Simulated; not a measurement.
# Si4Fe2H4, r2SCAN +U: a self-consistent calculation at fixed positions

Program: an electronic-structure code (development build), plane waves with its own PAW datasets. The cell is a known structure type with other elements put in, at an estimated volume. It was generated, and needn't be a real material.

## Input

Lengths are in Å, energies in eV and positions fractional. Keys for the starting density, mixing and convergence are left out.

```yaml
crystal:
  lattice:
    - [5.734312, 0.0, 0.0]
    - [0.0, 5.734312, 0.0]
    - [0.0, 0.0, 3.186625]
  atoms:
    - { symbol: Si, position: [0.394, 0.894, 0.0] }
    - { symbol: Si, position: [0.106, 0.394, 0.0] }
    - { symbol: Si, position: [0.606, 0.106, 0.0] }
    - { symbol: Si, position: [0.894, 0.606, 0.0] }
    - { symbol: Fe, position: [0.0, 0.0, 0.0] }
    - { symbol: Fe, position: [0.5, 0.5, 0.0] }
    - { symbol: H, position: [0.183, 0.683, 0.5] }
    - { symbol: H, position: [0.317, 0.183, 0.5] }
    - { symbol: H, position: [0.817, 0.317, 0.5] }
    - { symbol: H, position: [0.683, 0.817, 0.5] }
kpoints:
  mp_grid: { grid: [3, 3, 6], shift: [0.5, 0.5, 0.0] }
magnetization:
  spin_polarized: false
scf:
  occupations: { method: fermi_dirac }
  lower_state_search: "off"
hamiltonian:
  pseudopotentials: { kind: paw }
  xc: r2scan
  hubbard:
    projectors: all-electron-ortho-atomic
    sites: [{ species: Fe, l: d, u_eff: 4.08 }]
basis:
  ecutwfc: 500
```

## Result

- Free energy: -11564.9915 eV per cell, -1156.4992 eV per atom (its zero depends on the PAW datasets)
- Energy extrapolated to zero smearing: -11564.9394 eV per cell
- Valence electrons: 52
- k-points at the start of the run: 12
- Spin: not polarised

Electrons near each atom are the smooth valence density's integral over a sphere (radii in Å: Si 1.40, Fe 1.40, H 0.66). The spheres may overlap, only waves up to 11 Å⁻¹ are summed, and the values aren't ionic charges.

| Atom | Electrons |
|---|---|
| Si 1 | 4.04 |
| Si 2 | 4.04 |
| Si 3 | 4.04 |
| Si 4 | 4.04 |
| Fe 5 | 15.83 |
| Fe 6 | 15.83 |
| H 7 | 0.49 |
| H 8 | 0.49 |
| H 9 | 0.49 |
| H 10 | 0.49 |

Eigenvalues of the Hubbard occupation matrices (for one spin):

- Fe 5 3d: 0.07 0.64 0.90 0.94 0.94
- Fe 6 3d: 0.07 0.64 0.90 0.94 0.94

Long-wave Fourier components of the smooth valence density, as its integral over the cell times exp(-iG·r), in electrons:

| h k l | d, Å | Re | Im |
|---|---|---|---|
| 1 1 0 | 4.055 | 20.7 | 0.00 |
| 1 -1 0 | 4.055 | 20.7 | 0.00 |
| 0 0 1 | 3.187 | 27.0 | 0.00 |
| 0 2 0 | 2.867 | 21.7 | 0.00 |
| 2 0 0 | 2.867 | 21.7 | 0.00 |
| 1 2 0 | 2.564 | -0.24 | 0.00 |
| 1 -2 0 | 2.564 | 0.24 | 0.00 |
| 2 1 0 | 2.564 | 0.24 | 0.00 |
| 2 -1 0 | 2.564 | -0.24 | 0.00 |
| 1 1 1 | 2.506 | 19.5 | 0.00 |
| 1 1 -1 | 2.506 | 19.5 | 0.00 |
| 1 -1 1 | 2.506 | 19.5 | 0.00 |
| 1 -1 -1 | 2.506 | 19.5 | 0.00 |
| 0 2 1 | 2.131 | 19.7 | 0.00 |

A later search on this cell and these settings reached a state 4.3 meV per atom lower, so the state above isn't the ground state.
